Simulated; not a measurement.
# Sr4Cd8Sb7Ga, r2SCAN: a self-consistent calculation at fixed positions

Program: an electronic-structure code (development build), plane waves with its own PAW datasets. The cell is a crystal's, with a point defect. It was generated, and needn't be a real material.

## Input

Lengths are in Å, energies in eV and positions fractional. Keys for the starting density, mixing and convergence are left out.

```yaml
crystal:
  lattice:
    - [2.339642, 4.109132, -7.776816]
    - [-4.772664, 8.279885, 0.004018]
    - [2.437903, 4.17357, 7.83999]
  atoms:
    - { symbol: Sr, position: [0.013529, 0.009401, 0.001818] }
    - { symbol: Sr, position: [0.971066, 0.492464, 0.981939] }
    - { symbol: Sr, position: [0.505872, 0.005046, 0.51569] }
    - { symbol: Sr, position: [0.482764, 0.51153, 0.485129] }
    - { symbol: Cd, position: [0.348007, 0.187693, 0.952432] }
    - { symbol: Cd, position: [0.343757, 0.658956, 0.993445] }
    - { symbol: Cd, position: [0.853267, 0.165381, 0.494356] }
    - { symbol: Cd, position: [0.883079, 0.670535, 0.485441] }
    - { symbol: Cd, position: [0.159369, 0.334478, 0.518366] }
    - { symbol: Cd, position: [0.136009, 0.856196, 0.501355] }
    - { symbol: Cd, position: [0.625796, 0.314521, 0.018397] }
    - { symbol: Cd, position: [0.635706, 0.849373, 0.012587] }
    - { symbol: Sb, position: [0.052882, 0.153, 0.293986] }
    - { symbol: Sb, position: [0.0455, 0.674065, 0.283727] }
    - { symbol: Sb, position: [0.537613, 0.166346, 0.79078] }
    - { symbol: Ga, position: [0.542155, 0.673246, 0.799133] }
    - { symbol: Sb, position: [0.462378, 0.342002, 0.204126] }
    - { symbol: Sb, position: [0.467344, 0.83292, 0.202289] }
    - { symbol: Sb, position: [0.965868, 0.339866, 0.700617] }
    - { symbol: Sb, position: [0.945967, 0.845654, 0.703686] }
kpoints:
  mp_grid: { grid: [3, 2, 3], shift: [0.5, 0.0, 0.0] }
magnetization:
  spin_polarized: false
scf:
  occupations: { method: fermi_dirac }
  lower_state_search: "off"
hamiltonian:
  pseudopotentials: { kind: paw }
  xc: r2scan
basis:
  ecutwfc: 500
```

## Result

- Free energy: -129659.7626 eV per cell, -6482.9881 eV per atom (its zero depends on the PAW datasets)
- Energy extrapolated to zero smearing: -129659.6529 eV per cell
- Valence electrons: 318
- k-points at the start of the run: 10
- Spin: not polarised

Electrons near each atom are the smooth valence density's integral over a sphere (radii in Å: Sr 1.40, Cd 1.40, Sb 1.40, Ga 1.40). The spheres may overlap, only waves up to 11 Å⁻¹ are summed, and the values aren't ionic charges.

| Atom | Electrons |
|---|---|
| Sr 1 | 8.00 |
| Sr 2 | 7.99 |
| Sr 3 | 8.00 |
| Sr 4 | 7.98 |
| Cd 5 | 18.74 |
| Cd 6 | 18.70 |
| Cd 7 | 18.70 |
| Cd 8 | 18.67 |
| Cd 9 | 18.69 |
| Cd 10 | 18.73 |
| Cd 11 | 18.73 |
| Cd 12 | 18.71 |
| Sb 13 | 13.24 |
| Sb 14 | 13.22 |
| Sb 15 | 13.30 |
| Ga 16 | 11.82 |
| Sb 17 | 13.25 |
| Sb 18 | 13.19 |
| Sb 19 | 13.25 |
| Sb 20 | 13.22 |

Long-wave Fourier components of the smooth valence density, as its integral over the cell times exp(-iG·r), in electrons:

| h k l | d, Å | Re | Im |
|---|---|---|---|
| 0 1 0 | 8.271 | 5.79 | -5.18 |
| 1 0 -1 | 7.808 | -72.1 | 0.26 |
| 0 0 1 | 7.357 | -0.38 | 1.74 |
| 0 1 1 | 7.341 | 5.78 | 1.09 |
| 1 1 0 | 7.291 | -0.60 | 12.3 |
| 1 0 0 | 7.267 | 1.25 | -6.03 |
| 1 1 -1 | 5.697 | -0.18 | 12.6 |
| 1 -1 -1 | 5.659 | -2.29 | 2.97 |
| 1 1 1 | 4.781 | -1.66 | -9.87 |
| 0 1 -1 | 4.582 | -10.6 | -3.31 |
| 0 2 1 | 4.570 | -6.14 | -0.99 |
| 1 2 0 | 4.568 | 5.97 | -3.06 |
| 1 -1 0 | 4.550 | 4.43 | -0.03 |
| 1 0 -2 | 4.436 | -6.18 | -1.47 |

This state isn't known to be the ground state.
